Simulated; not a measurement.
# SnZn2Se6As2, a composed functional: a self-consistent calculation at fixed positions

Program: an electronic-structure code (development build), plane waves with its own PAW datasets. The cell is a crystal's, with a point defect. It was generated, and needn't be a real material.

## Input

Lengths are in Å, energies in eV and positions fractional. Keys for the starting density, mixing and convergence are left out.

```yaml
crystal:
  lattice:
    - [6.831465, -0.021347, 0.078302]
    - [-3.43422, 5.826767, -0.068052]
    - [0.083976, -0.03579, 7.241113]
  atoms:
    - { symbol: Sn, position: [0.965364, 0.976204, 0.027822] }
    - { symbol: Zn, position: [0.33362, 0.676551, 0.409759] }
    - { symbol: Se, position: [0.68477, 0.308184, 0.638008] }
    - { symbol: As, position: [0.314871, 0.695178, 0.923518] }
    - { symbol: As, position: [0.644966, 0.343224, 0.084306] }
    - { symbol: Zn, position: [0.232889, 0.35441, 0.763933] }
    - { symbol: Se, position: [0.687729, 0.849573, 0.757938] }
    - { symbol: Se, position: [0.136911, 0.799957, 0.815368] }
    - { symbol: Se, position: [0.781854, 0.68889, 0.255296] }
    - { symbol: Se, position: [0.32589, 0.15544, 0.258275] }
    - { symbol: Se, position: [0.875061, 0.201937, 0.245816] }
kpoints:
  mp_grid: { grid: [3, 3, 3], shift: [0.0, 0.5, 0.0] }
magnetization:
  spin_polarized: false
scf:
  occupations: { method: fermi_dirac }
  lower_state_search: "off"
hamiltonian:
  pseudopotentials: { kind: paw }
  xc: { exchange: { b88: 0.74, rpbe: 0.26 }, correlation: pbe }
basis:
  ecutwfc: 420
```

## Result

- Free energy: -55294.5045 eV per cell, -5026.7731 eV per atom (its zero depends on the PAW datasets)
- Energy extrapolated to zero smearing: -55294.3770 eV per cell
- Valence electrons: 164
- k-points at the start of the run: 14
- Spin: not polarised

Electrons near each atom are the smooth valence density's integral over a sphere (radii in Å: Sn 1.40, Zn 1.40, Se 1.40, As 1.40). The spheres may overlap, only waves up to 11 Å⁻¹ are summed, and the values aren't ionic charges.

| Atom | Electrons |
|---|---|
| Sn 1 | 12.57 |
| Zn 2 | 10.75 |
| Se 3 | 14.60 |
| As 4 | 14.86 |
| As 5 | 14.08 |
| Zn 6 | 10.99 |
| Se 7 | 14.93 |
| Se 8 | 15.78 |
| Se 9 | 15.15 |
| Se 10 | 15.05 |
| Se 11 | 15.00 |

Long-wave Fourier components of the smooth valence density, as its integral over the cell times exp(-iG·r), in electrons:

| h k l | d, Å | Re | Im |
|---|---|---|---|
| 0 0 1 | 7.239 | 24.0 | -2.42 |
| 1 -1 0 | 5.905 | 1.59 | -4.15 |
| 1 0 0 | 5.874 | -1.57 | 7.79 |
| 0 1 0 | 5.816 | 3.04 | 3.87 |
| 1 -1 1 | 4.633 | -5.60 | -16.9 |
| 1 0 1 | 4.595 | 24.9 | -7.51 |
| 0 1 -1 | 4.556 | 30.7 | 10.7 |
| 1 0 -1 | 4.529 | -3.03 | -0.28 |
| 1 -1 -1 | 4.521 | 20.2 | 6.74 |
| 0 1 1 | 4.512 | -12.6 | 5.64 |
| 0 0 2 | 3.620 | -42.9 | 5.68 |
| 2 -1 0 | 3.415 | 17.4 | 12.3 |
| 1 -2 0 | 3.381 | 30.1 | -1.90 |
| 1 1 0 | 3.363 | 29.1 | 6.23 |

This state isn't known to be the ground state.
